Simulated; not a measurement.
# O2Cs2Co2, PBE0: a self-consistent calculation at fixed positions

Program: an electronic-structure code (development build), plane waves with its own PAW datasets. The cell is a known structure type with other elements put in, at an estimated volume. It was generated, and needn't be a real material.

## Input

Lengths are in Å, energies in eV and positions fractional. Keys for the starting density, mixing and convergence are left out.

```yaml
crystal:
  lattice:
    - [-5.006211, 0.0, 0.0]
    - [0.0, 0.0, 5.806456]
    - [0.0, 5.038693, 2.903228]
  atoms:
    - { symbol: O, position: [0.75, 0.1337, 0.7342] }
    - { symbol: O, position: [0.25, 0.8679, 0.2658] }
    - { symbol: Cs, position: [0.75, 0.6725, 0.655] }
    - { symbol: Cs, position: [0.25, 0.3275, 0.345] }
    - { symbol: Co, position: [0.0, 0.0062, 0.0], spin: 3.0 }
    - { symbol: Co, position: [0.5, 0.0062, 0.0], spin: 3.0 }
kpoints:
  mp_grid: { grid: [2, 2, 2], shift: [0, 0, 0] }
magnetization:
  spin_polarized: true
scf:
  occupations: { method: gaussian, width: 0.0457 }
hamiltonian:
  pseudopotentials: { kind: paw }
  xc: pbe0
basis:
  ecutwfc: 420
```

## Result

The hybrid ran on the mesh above. Its free energy and density were then corrected to a 4×4×4 mesh, by adding the change that a PBE run showed between the two meshes.

- Free energy: -22734.0230 eV per cell, -3789.0038 eV per atom (its zero depends on the PAW datasets)
- Valence electrons: 64
- Spin: collinear
- Total spin moment of the cell: about 4.0 μB

Electrons near each atom are the smooth valence density's integral over a sphere (radii in Å: O 0.95, Cs 1.40, Co 1.39). The spheres may overlap, only waves up to 11 Å⁻¹ are summed, and the values aren't ionic charges. The spin moments are the program's own, from other spheres that don't overlap.

| Atom | Electrons | Spin moment, μB |
|---|---|---|
| O 1 | 5.72 | 0.11 |
| O 2 | 5.72 | 0.11 |
| Cs 3 | 6.72 | -0.01 |
| Cs 4 | 6.72 | -0.01 |
| Co 5 | 17.07 | 1.79 |
| Co 6 | 17.04 | 1.84 |

Long-wave Fourier components of the smooth valence density, as its integral over the cell times exp(-iG·r), in electrons:

| h k l | d, Å | Re | Im |
|---|---|---|---|
| 0 0 1 | 5.039 | 22.3 | 0.00 |
| 0 1 0 | 5.031 | 32.1 | -1.22 |
| 0 1 1 | 5.031 | 32.1 | -1.22 |
| 1 0 0 | 5.006 | 0.04 | 0.00 |
| 1 0 1 | 3.551 | -16.5 | 0.00 |
| 1 0 -1 | 3.551 | 16.6 | 0.00 |
| 1 1 0 | 3.549 | 0.29 | -0.03 |
| 1 1 1 | 3.549 | -0.23 | 0.03 |
| 1 -1 0 | 3.549 | -0.22 | -0.03 |
| 1 -1 -1 | 3.549 | 0.28 | 0.03 |
| 0 1 2 | 2.908 | 23.0 | -0.93 |
| 0 1 -1 | 2.908 | 23.0 | -0.93 |
| 0 2 1 | 2.903 | 38.8 | -2.00 |
| 0 0 2 | 2.519 | 13.7 | 0.00 |

This state isn't known to be the ground state. A hybrid can settle in a wrong state on a partly filled d or f shell, so these values are doubtful.
